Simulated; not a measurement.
# K2Cl4Cd2, a composed functional: a self-consistent calculation at fixed positions

Program: an electronic-structure code (development build), plane waves with its own PAW datasets. The cell is a known structure type with other elements put in, then strained and with its atoms displaced. It was generated, and needn't be a real material.

## Input

Lengths are in Å, energies in eV and positions fractional. Keys for the starting density, mixing and convergence are left out.

```yaml
crystal:
  lattice:
    - [4.23589, -0.027997, -0.051381]
    - [2.179396, -9.522533, -0.185908]
    - [0.066788, -0.094884, -5.553187]
  atoms:
    - { symbol: K, position: [0.569261, 0.830973, 0.745396] }
    - { symbol: K, position: [0.440177, 0.16446, 0.260399] }
    - { symbol: Cl, position: [0.203973, 0.549767, 0.752797] }
    - { symbol: Cl, position: [0.803789, 0.44057, 0.245023] }
    - { symbol: Cd, position: [0.749342, 0.418276, 0.740085] }
    - { symbol: Cd, position: [0.198759, 0.59478, 0.241666] }
    - { symbol: Cl, position: [0.923987, 0.132246, 0.755584] }
    - { symbol: Cl, position: [0.095631, 0.851398, 0.254451] }
kpoints:
  mp_grid: { grid: [3, 1, 3], shift: [0, 0, 0] }
magnetization:
  spin_polarized: false
scf:
  occupations: { method: fermi_dirac }
hamiltonian:
  pseudopotentials: { kind: paw }
  xc:
    exchange: pbe
    correlation: pbe
    exx: [{ coeff: 0.307, omega: 0.861 }, { coeff: 0.066 }]
basis:
  ecutwfc: 420
```

## Result

The hybrid ran on the mesh above. Its free energy and density were then corrected to a 5×2×3 mesh, by adding the change that a PBE run showed between the two meshes.

- Free energy: -23922.3213 eV per cell, -2990.2902 eV per atom (its zero depends on the PAW datasets)
- Valence electrons: 86
- k-points at the start of the run: 5
- Spin: not polarised

Electrons near each atom are the smooth valence density's integral over a sphere (radii in Å: K 1.40, Cl 1.28, Cd 1.40). The spheres may overlap, only waves up to 11 Å⁻¹ are summed, and the values aren't ionic charges.

| Atom | Electrons |
|---|---|
| K 1 | 7.79 |
| K 2 | 7.79 |
| Cl 3 | 6.33 |
| Cl 4 | 6.29 |
| Cd 5 | 18.79 |
| Cd 6 | 18.78 |
| Cl 7 | 6.20 |
| Cl 8 | 6.24 |

Long-wave Fourier components of the smooth valence density, as its integral over the cell times exp(-iG·r), in electrons:

| h k l | d, Å | Re | Im |
|---|---|---|---|
| 0 1 0 | 9.504 | -28.1 | 1.47 |
| 0 0 1 | 5.550 | -0.53 | 0.02 |
| 0 1 1 | 4.864 | 10.4 | 0.40 |
| 0 2 0 | 4.752 | 14.3 | -1.15 |
| 0 1 -1 | 4.724 | -11.0 | 1.42 |
| 1 1 0 | 4.144 | 11.8 | 1.52 |
| 1 0 0 | 4.122 | 4.96 | 0.57 |
| 0 2 1 | 3.671 | -22.3 | 1.59 |
| 0 2 -1 | 3.551 | 22.7 | -4.64 |
| 1 2 0 | 3.541 | -22.8 | -1.92 |
| 1 -1 0 | 3.501 | -24.1 | -3.68 |
| 1 1 1 | 3.370 | 27.9 | 4.29 |
| 1 0 1 | 3.335 | -28.0 | -5.75 |
| 1 0 -1 | 3.284 | 29.4 | 3.01 |

This state isn't known to be the ground state.
